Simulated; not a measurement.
# Ru8Ge8GaNd3, a composed functional: a self-consistent calculation at fixed positions

Program: an electronic-structure code (development build), plane waves with its own PAW datasets. The cell is a crystal's, with a point defect. It was generated, and needn't be a real material.

## Input

Lengths are in Å, energies in eV and positions fractional. Keys for the starting density, mixing and convergence are left out.

```yaml
crystal:
  lattice:
    - [-2.110598, 2.125604, 5.037206]
    - [6.369162, 2.079691, 5.073019]
    - [2.064684, 6.401765, -5.06768]
  atoms:
    - { symbol: Ru, position: [0.987453, 0.123745, 0.636022] }
    - { symbol: Ru, position: [0.510011, 0.616319, 0.629961] }
    - { symbol: Ru, position: [0.493188, 0.138459, 0.115624] }
    - { symbol: Ru, position: [0.983898, 0.623258, 0.122158] }
    - { symbol: Ru, position: [0.012558, 0.382265, 0.864522] }
    - { symbol: Ru, position: [0.506411, 0.87859, 0.870882] }
    - { symbol: Ru, position: [0.509901, 0.378063, 0.380086] }
    - { symbol: Ru, position: [0.985385, 0.855951, 0.368746] }
    - { symbol: Ge, position: [0.898279, 0.187808, 0.315129] }
    - { symbol: Ge, position: [0.365786, 0.703868, 0.302458] }
    - { symbol: Ge, position: [0.385726, 0.19723, 0.812859] }
    - { symbol: Ge, position: [0.866934, 0.708, 0.795151] }
    - { symbol: Ge, position: [0.116953, 0.311463, 0.192694] }
    - { symbol: Ge, position: [0.617428, 0.808187, 0.203825] }
    - { symbol: Ge, position: [0.608901, 0.315787, 0.698774] }
    - { symbol: Ge, position: [0.098091, 0.799096, 0.687102] }
    - { symbol: Ga, position: [0.988155, 0.007281, 0.00528] }
    - { symbol: Nd, position: [0.515504, 0.487868, 0.005612] }
    - { symbol: Nd, position: [0.481613, 0.994043, 0.504184] }
    - { symbol: Nd, position: [0.991188, 0.501766, 0.489724] }
kpoints:
  mp_grid: { grid: [4, 3, 3], shift: [0.5, 0.0, 0.5] }
magnetization:
  spin_polarized: false
scf:
  occupations: { method: fermi_dirac, width: 0.0578 }
  lower_state_search: "off"
hamiltonian:
  pseudopotentials: { kind: paw }
  xc: { exchange: rpbe, correlation: lyp }
basis:
  ecutwfc: 420
```

## Result

- Free energy: -107263.8153 eV per cell, -5363.1908 eV per atom (its zero depends on the PAW datasets)
- Energy extrapolated to zero smearing: -107263.5249 eV per cell
- Valence electrons: 295
- k-points at the start of the run: 18
- Spin: not polarised

Electrons near each atom are the smooth valence density's integral over a sphere (radii in Å: Ru 1.40, Ge 1.40, Ga 1.40, Nd 1.40). The spheres may overlap, only waves up to 11 Å⁻¹ are summed, and the values aren't ionic charges.

| Atom | Electrons |
|---|---|
| Ru 1 | 15.16 |
| Ru 2 | 15.27 |
| Ru 3 | 15.21 |
| Ru 4 | 15.23 |
| Ru 5 | 15.22 |
| Ru 6 | 15.14 |
| Ru 7 | 15.22 |
| Ru 8 | 15.29 |
| Ge 9 | 13.31 |
| Ge 10 | 13.41 |
| Ge 11 | 13.55 |
| Ge 12 | 13.58 |
| Ge 13 | 13.40 |
| Ge 14 | 13.48 |
| Ge 15 | 13.50 |
| Ge 16 | 13.41 |
| Ga 17 | 11.66 |
| Nd 18 | 11.56 |
| Nd 19 | 11.56 |
| Nd 20 | 11.59 |

Long-wave Fourier components of the smooth valence density, as its integral over the cell times exp(-iG·r), in electrons:

| h k l | d, Å | Re | Im |
|---|---|---|---|
| 0 0 1 | 7.876 | -0.72 | 1.39 |
| 0 1 0 | 7.842 | -2.83 | 0.56 |
| 0 1 1 | 5.980 | 3.89 | -4.44 |
| 1 1 0 | 5.269 | -3.43 | 3.20 |
| 1 0 -1 | 5.254 | 0.88 | 2.06 |
| 0 1 -1 | 5.213 | 0.17 | -5.25 |
| 1 0 0 | 5.163 | 1.89 | 5.36 |
| 1 1 -1 | 5.054 | -49.1 | 2.54 |
| 0 0 2 | 3.938 | -34.3 | 0.22 |
| 0 2 0 | 3.921 | -32.9 | 4.11 |
| 1 1 1 | 3.918 | -30.9 | 1.67 |
| 1 -1 -1 | 3.898 | -24.6 | -2.71 |
| 1 2 0 | 3.862 | -1.41 | -3.22 |
| 1 0 -2 | 3.858 | -3.02 | 0.16 |

This state isn't known to be the ground state.
